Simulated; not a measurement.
# BaTiO3, PBE with spin-orbit coupling: a self-consistent calculation at fixed positions

Program: an electronic-structure code (development build), plane waves with its own PAW datasets. The cell is strained, with displaced atoms. It was generated, and needn't be a real material.

## Input

Lengths are in Å, energies in eV and positions fractional. Keys for the starting density, mixing and convergence are left out.

```yaml
crystal:
  lattice:
    - [-3.92311, -0.026312, -0.013921]
    - [-0.008793, -2.857182, 2.800528]
    - [0.028693, 2.795776, 2.73933]
  atoms:
    - { symbol: Ba, position: [0.024386, 0.025303, 0.024766] }
    - { symbol: Ti, position: [0.493469, 0.494302, 0.526942], spin: 1, spin_axis: [0.00733, 0.71426, 0.69984] }
    - { symbol: O, position: [0.998128, 0.494837, 0.46802] }
    - { symbol: O, position: [0.483784, 0.981044, 0.505711] }
    - { symbol: O, position: [0.547276, 0.457751, 0.005221] }
kpoints:
  mp_grid: { grid: [5, 5, 5], shift: [0.5, 0.5, 0.0] }
magnetization:
  noncollinear: true
  spin_orbit: true
scf:
  occupations: { method: cold, width: 0.0312 }
hamiltonian:
  pseudopotentials: { kind: paw_fr }
  xc: pbe
basis:
  ecutwfc: 420
```

## Result

- Free energy: -10163.8906 eV per cell, -2032.7781 eV per atom (its zero depends on the PAW datasets)
- Energy extrapolated to zero smearing: -10163.8906 eV per cell
- Valence electrons: 40
- k-points at the start of the run: 125
- Spin: spinor wavefunctions, with every site's spin moment under 0.01 μB

Electrons near each atom are the smooth valence density's integral over a sphere (radii in Å: Ba 1.40, Ti 1.40, O 0.95). The spheres may overlap, only waves up to 11 Å⁻¹ are summed, and the values aren't ionic charges.

| Atom | Electrons |
|---|---|
| Ba 1 | 7.52 |
| Ti 2 | 11.90 |
| O 3 | 5.74 |
| O 4 | 5.72 |
| O 5 | 5.74 |

Long-wave Fourier components of the smooth valence density, as its integral over the cell times exp(-iG·r), in electrons:

| h k l | d, Å | Re | Im |
|---|---|---|---|
| 0 1 0 | 4.000 | -8.41 | -2.05 |
| 1 0 0 | 3.923 | -8.30 | -0.10 |
| 0 0 1 | 3.913 | -8.34 | -0.36 |
| 0 1 -1 | 2.826 | 5.59 | -1.29 |
| 1 1 0 | 2.807 | 5.44 | -1.68 |
| 1 -1 0 | 2.795 | 4.79 | -2.08 |
| 1 0 -1 | 2.791 | 5.48 | 3.97 |
| 0 1 1 | 2.769 | 5.20 | -2.18 |
| 1 0 1 | 2.751 | 5.43 | -0.98 |
| 1 1 -1 | 2.308 | 7.03 | -1.30 |
| 1 -1 1 | 2.278 | 6.28 | -0.90 |
| 1 -1 -1 | 2.270 | 6.32 | -3.26 |
| 1 1 1 | 2.255 | 6.43 | 1.08 |
| 0 2 0 | 2.000 | 14.3 | 2.54 |

This state isn't known to be the ground state.
